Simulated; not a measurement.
# Eu2Au10, PBE: a self-consistent calculation at fixed positions

Program: an electronic-structure code (development build), plane waves with its own PAW datasets. The cell is a known structure type with other elements put in, at an estimated volume. It was generated, and needn't be a real material.

## Input

Lengths are in Å, energies in eV and positions fractional. Keys for the starting density, mixing and convergence are left out.

```yaml
crystal:
  lattice:
    - [5.5940778, 0.0, 0.0]
    - [-5.5940788, 9.68922995, 0.0]
    - [0.0, 0.0, 4.31254705]
  atoms:
    - { symbol: Eu, position: [0.0, 0.0, 0.0] }
    - { symbol: Eu, position: [0.0, 0.5, 0.0] }
    - { symbol: Au, position: [0.3333, 0.33335, 0.0] }
    - { symbol: Au, position: [0.3333, 0.83335, 0.0] }
    - { symbol: Au, position: [0.6666, 0.16665, 0.0] }
    - { symbol: Au, position: [0.6666, 0.66665, 0.0] }
    - { symbol: Au, position: [0.5, 0.0, 0.5] }
    - { symbol: Au, position: [0.5, 0.5, 0.5] }
    - { symbol: Au, position: [0.5, 0.25, 0.5] }
    - { symbol: Au, position: [0.5, 0.75, 0.5] }
    - { symbol: Au, position: [0.0, 0.25, 0.5] }
    - { symbol: Au, position: [0.0, 0.75, 0.5] }
kpoints:
  mp_grid: { grid: [4, 2, 4], shift: [0.0, 0.0, 0.5] }
magnetization:
  spin_polarized: true
scf:
  occupations: { method: fermi_dirac }
hamiltonian:
  pseudopotentials: { kind: paw }
  xc: pbe
basis:
  ecutwfc: 420
```

## Result

- Free energy: -149030.1305 eV per cell, -12419.1775 eV per atom (its zero depends on the PAW datasets)
- Energy extrapolated to zero smearing: -149029.9640 eV per cell
- Valence electrons: 224
- k-points at the start of the run: 10
- Spin: collinear

Electrons near each atom are the smooth valence density's integral over a sphere (radii in Å: Eu 1.40, Au 1.40). The spheres may overlap, only waves up to 11 Å⁻¹ are summed, and the values aren't ionic charges. The spin moments are the program's own, from other spheres that don't overlap.

| Atom | Electrons | Spin moment, μB |
|---|---|---|
| Eu 1 | 14.74 | 6.75 |
| Eu 2 | 14.74 | 6.75 |
| Au 3 | 18.07 | 0.00 |
| Au 4 | 18.07 | 0.00 |
| Au 5 | 18.07 | 0.00 |
| Au 6 | 18.07 | 0.00 |
| Au 7 | 18.03 | 0.01 |
| Au 8 | 18.03 | 0.01 |
| Au 9 | 18.03 | 0.01 |
| Au 10 | 18.03 | 0.01 |
| Au 11 | 18.03 | 0.01 |
| Au 12 | 18.03 | 0.01 |

Long-wave Fourier components of the smooth valence density, as its integral over the cell times exp(-iG·r), in electrons:

| h k l | d, Å | Re | Im |
|---|---|---|---|
| 0 2 0 | 4.845 | -36.1 | 0.00 |
| 1 0 0 | 4.845 | -36.1 | -0.01 |
| 1 -2 0 | 4.845 | -36.1 | -0.01 |
| 0 0 1 | 4.312 | -4.69 | 0.00 |
| 0 2 1 | 3.221 | 20.6 | 0.00 |
| 0 2 -1 | 3.221 | 20.6 | 0.00 |
| 1 0 1 | 3.221 | 20.6 | -0.01 |
| 1 0 -1 | 3.221 | 20.6 | -0.01 |
| 1 -2 1 | 3.221 | 20.6 | -0.01 |
| 1 -2 -1 | 3.221 | 20.6 | -0.01 |
| 1 2 0 | 2.797 | 39.9 | 0.01 |
| 1 -4 0 | 2.797 | 39.9 | 0.01 |
| 2 -2 0 | 2.797 | 39.9 | 0.03 |
| 0 4 0 | 2.422 | 52.8 | 0.00 |

This state isn't known to be the ground state.
